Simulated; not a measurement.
# EuCl2, PBE +U with spin-orbit coupling: a self-consistent calculation at fixed positions

Program: an electronic-structure code (development build), plane waves with its own PAW datasets. The cell is a known structure type with other elements put in, at an estimated volume, with no exact symmetry. It was generated, and needn't be a real material.

## Input

Lengths are in Å, energies in eV and positions fractional. Keys for the starting density, mixing and convergence are left out.

```yaml
crystal:
  lattice:
    - [0.0, 3.43448853, 3.43448853]
    - [3.43448853, 0.0, 3.43448853]
    - [3.43448853, 3.43448853, 0.0]
  atoms:
    - { symbol: Eu, position: [0.987664131, 0.034107801, 0.988669907] }
    - { symbol: Cl, position: [0.247207969, 0.267106054, 0.219567041] }
    - { symbol: Cl, position: [0.733065509, 0.751533663, 0.763072081] }
kpoints:
  mp_grid: { grid: [5, 5, 5], shift: [0.0, 0.0, 0.0] }
magnetization:
  noncollinear: true
  spin_orbit: true
scf:
  occupations: { method: fermi_dirac }
hamiltonian:
  pseudopotentials: { kind: paw_fr }
  xc: pbe
  hubbard:
    projectors: all-electron-ortho-atomic
    sites: [{ species: Eu, l: f, u_eff: 4.77 }]
basis:
  ecutwfc: 420
```

## Result

- Free energy: -10934.2722 eV per cell, -3644.7574 eV per atom (its zero depends on the PAW datasets)
- Energy extrapolated to zero smearing: -10934.1932 eV per cell
- Valence electrons: 31
- k-points at the start of the run: 63
- Spin: spinor wavefunctions, with every site's spin moment under 0.01 μB

Electrons near each atom are the smooth valence density's integral over a sphere (radii in Å: Eu 1.40, Cl 1.28). The spheres may overlap, only waves up to 11 Å⁻¹ are summed, and the values aren't ionic charges.

| Atom | Electrons |
|---|---|
| Eu 1 | 14.73 |
| Cl 2 | 6.27 |
| Cl 3 | 6.27 |

Eigenvalues of the Hubbard occupation matrices (spin and orbital together):

- Eu 1 4f: 0.00 0.00 0.00 0.00 0.01 0.01 0.43 0.43 1.00 1.00 1.00 1.00 1.00 1.00

Long-wave Fourier components of the smooth valence density, as its integral over the cell times exp(-iG·r), in electrons:

| h k l | d, Å | Re | Im |
|---|---|---|---|
| 0 0 1 | 3.966 | 13.1 | 0.92 |
| 0 1 0 | 3.966 | 11.1 | -2.49 |
| 1 0 0 | 3.966 | 11.4 | 0.89 |
| 1 1 1 | 3.966 | 11.4 | -0.80 |
| 0 1 1 | 3.434 | 2.34 | -1.53 |
| 1 0 1 | 3.434 | 2.39 | 0.64 |
| 1 1 0 | 3.434 | 2.35 | -1.52 |
| 0 1 -1 | 2.429 | 12.3 | -2.76 |
| 1 0 -1 | 2.429 | 12.7 | 0.09 |
| 1 1 2 | 2.429 | 12.7 | 0.58 |
| 1 2 1 | 2.429 | 12.4 | -2.18 |
| 1 -1 0 | 2.429 | 12.4 | 2.85 |
| 2 1 1 | 2.429 | 12.7 | 0.68 |
| 0 1 2 | 2.071 | 5.67 | -0.50 |

A later search on this cell and these settings reached a state 2482 meV per atom lower, so the state above isn't the ground state.
